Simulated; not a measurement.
# As2Zn2K2, r2SCAN: a self-consistent calculation at fixed positions

Program: an electronic-structure code (development build), plane waves with its own PAW datasets. The cell is a known structure type with other elements put in, then strained and with its atoms displaced. It was generated, and needn't be a real material.

## Input

Lengths are in Å, energies in eV and positions fractional. Keys for the starting density, mixing and convergence are left out.

```yaml
crystal:
  lattice:
    - [2.153182, 3.483886, 0.006653]
    - [-2.111526, 3.459836, 0.025756]
    - [-0.042291, 0.041426, 9.360234]
  atoms:
    - { symbol: As, position: [0.340922, 0.327187, 0.258182] }
    - { symbol: As, position: [0.681415, 0.669758, 0.736342] }
    - { symbol: Zn, position: [0.363626, 0.386755, 0.75989] }
    - { symbol: Zn, position: [0.695794, 0.595635, 0.256977] }
    - { symbol: K, position: [0.01017, 0.984883, 0.017795] }
    - { symbol: K, position: [0.056521, 0.98999, 0.485227] }
kpoints:
  mp_grid: { grid: [5, 5, 2], shift: [0.0, 0.0, 0.5] }
magnetization:
  spin_polarized: false
scf:
  occupations: { method: gaussian, width: 0.0158 }
  lower_state_search: "off"
hamiltonian:
  pseudopotentials: { kind: paw }
  xc: r2scan
basis:
  ecutwfc: 500
```

## Result

- Free energy: -19467.7036 eV per cell, -3244.6173 eV per atom (its zero depends on the PAW datasets)
- Energy extrapolated to zero smearing: -19467.7036 eV per cell
- Valence electrons: 72
- k-points at the start of the run: 25
- Spin: not polarised

Electrons near each atom are the smooth valence density's integral over a sphere (radii in Å: As 1.40, Zn 1.40, K 1.40). The spheres may overlap, only waves up to 11 Å⁻¹ are summed, and the values aren't ionic charges.

| Atom | Electrons |
|---|---|
| As 1 | 14.41 |
| As 2 | 14.40 |
| Zn 3 | 11.56 |
| Zn 4 | 11.55 |
| K 5 | 7.89 |
| K 6 | 7.92 |

Long-wave Fourier components of the smooth valence density, as the integral over the cell of the density times exp(-iG·r), in electrons:

| h k l | d, Å | Re | Im |
|---|---|---|---|
| 0 0 1 | 9.360 | -1.79 | -1.68 |
| 0 0 2 | 4.680 | -32.0 | 1.04 |
| 1 0 0 | 3.653 | -8.74 | 0.05 |
| 0 1 0 | 3.615 | -13.7 | -0.01 |
| 1 1 0 | 3.472 | -3.19 | -0.42 |
| 1 0 -1 | 3.406 | 5.01 | 3.02 |
| 1 0 1 | 3.400 | -3.42 | -2.19 |
| 0 1 1 | 3.386 | -7.68 | -1.43 |
| 0 1 -1 | 3.358 | 8.80 | -0.04 |
| 1 1 1 | 3.265 | 1.69 | 3.04 |
| 1 1 -1 | 3.245 | 0.59 | 2.75 |
| 0 0 3 | 3.120 | 3.61 | -2.84 |
| 1 0 -2 | 2.884 | 24.0 | -3.10 |
| 0 1 2 | 2.878 | 34.3 | 0.43 |

This state isn't known to be the ground state.
